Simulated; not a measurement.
# Cu2As2O7, PBE: a self-consistent calculation at fixed positions

Program: an electronic-structure code (development build), plane waves with its own PAW datasets. The cell is strained, with displaced atoms. It was generated, and needn't be a real material.

## Input

Lengths are in Å, energies in eV and positions fractional. Keys for the starting density, mixing and convergence are left out.

```yaml
crystal:
  lattice:
    - [3.508688, 4.086815, 0.065303]
    - [3.605444, -4.16979, -0.026737]
    - [1.659752, -0.07043, -4.538497]
  atoms:
    - { symbol: Cu, position: [0.315917, 0.68874, 0.509815] }
    - { symbol: Cu, position: [0.670972, 0.310531, 0.506278] }
    - { symbol: As, position: [0.201343, 0.198328, 0.081894] }
    - { symbol: As, position: [0.799856, 0.790851, 0.895091] }
    - { symbol: O, position: [0.986142, 0.003113, 0.008828] }
    - { symbol: O, position: [0.417746, 0.406438, 0.752988] }
    - { symbol: O, position: [0.583619, 0.607154, 0.222598] }
    - { symbol: O, position: [0.384863, 0.054399, 0.294938] }
    - { symbol: O, position: [0.923589, 0.586052, 0.726069] }
    - { symbol: O, position: [0.615707, 0.924846, 0.704218] }
    - { symbol: O, position: [0.068774, 0.414721, 0.309776] }
kpoints:
  mp_grid: { grid: [4, 4, 4], shift: [0.0, 0.0, 0.5] }
magnetization:
  spin_polarized: false
scf:
  occupations: { method: fermi_dirac }
  lower_state_search: "off"
hamiltonian:
  pseudopotentials: { kind: paw }
  xc: pbe
basis:
  ecutwfc: 420
```

## Result

- Free energy: -26925.2287 eV per cell, -2447.7481 eV per atom (its zero depends on the PAW datasets)
- Energy extrapolated to zero smearing: -26925.1355 eV per cell
- Valence electrons: 110
- k-points at the start of the run: 32
- Spin: not polarised

Electrons near each atom are the smooth valence density's integral over a sphere (radii in Å: Cu 1.40, As 1.40, O 0.95). The spheres may overlap, only waves up to 11 Å⁻¹ are summed, and the values aren't ionic charges.

| Atom | Electrons |
|---|---|
| Cu 1 | 18.80 |
| Cu 2 | 18.76 |
| As 3 | 16.14 |
| As 4 | 16.85 |
| O 5 | 6.02 |
| O 6 | 5.75 |
| O 7 | 5.74 |
| O 8 | 5.71 |
| O 9 | 5.72 |
| O 10 | 5.81 |
| O 11 | 5.53 |

Long-wave Fourier components of the smooth valence density, as its integral over the cell times exp(-iG·r), in electrons:

| h k l | d, Å | Re | Im |
|---|---|---|---|
| 0 1 0 | 5.236 | -8.39 | 1.17 |
| 1 0 0 | 5.163 | -9.83 | 0.15 |
| 0 0 1 | 4.547 | -12.7 | 3.13 |
| 1 -1 0 | 4.127 | 6.72 | -0.59 |
| 0 1 1 | 4.034 | 5.93 | -1.57 |
| 1 0 1 | 3.926 | 6.30 | 0.51 |
| 1 1 0 | 3.347 | 2.88 | 0.15 |
| 1 1 1 | 3.275 | -52.3 | -2.29 |
| 1 -1 -1 | 3.091 | 43.2 | -0.71 |
| 1 0 -1 | 3.058 | 36.5 | 1.23 |
| 0 1 -1 | 3.039 | 32.3 | 1.68 |
| 1 -1 1 | 3.022 | 43.6 | 0.47 |
| 0 2 0 | 2.618 | -18.8 | -0.82 |
| 0 2 1 | 2.604 | -2.49 | -5.37 |

This state isn't known to be the ground state.
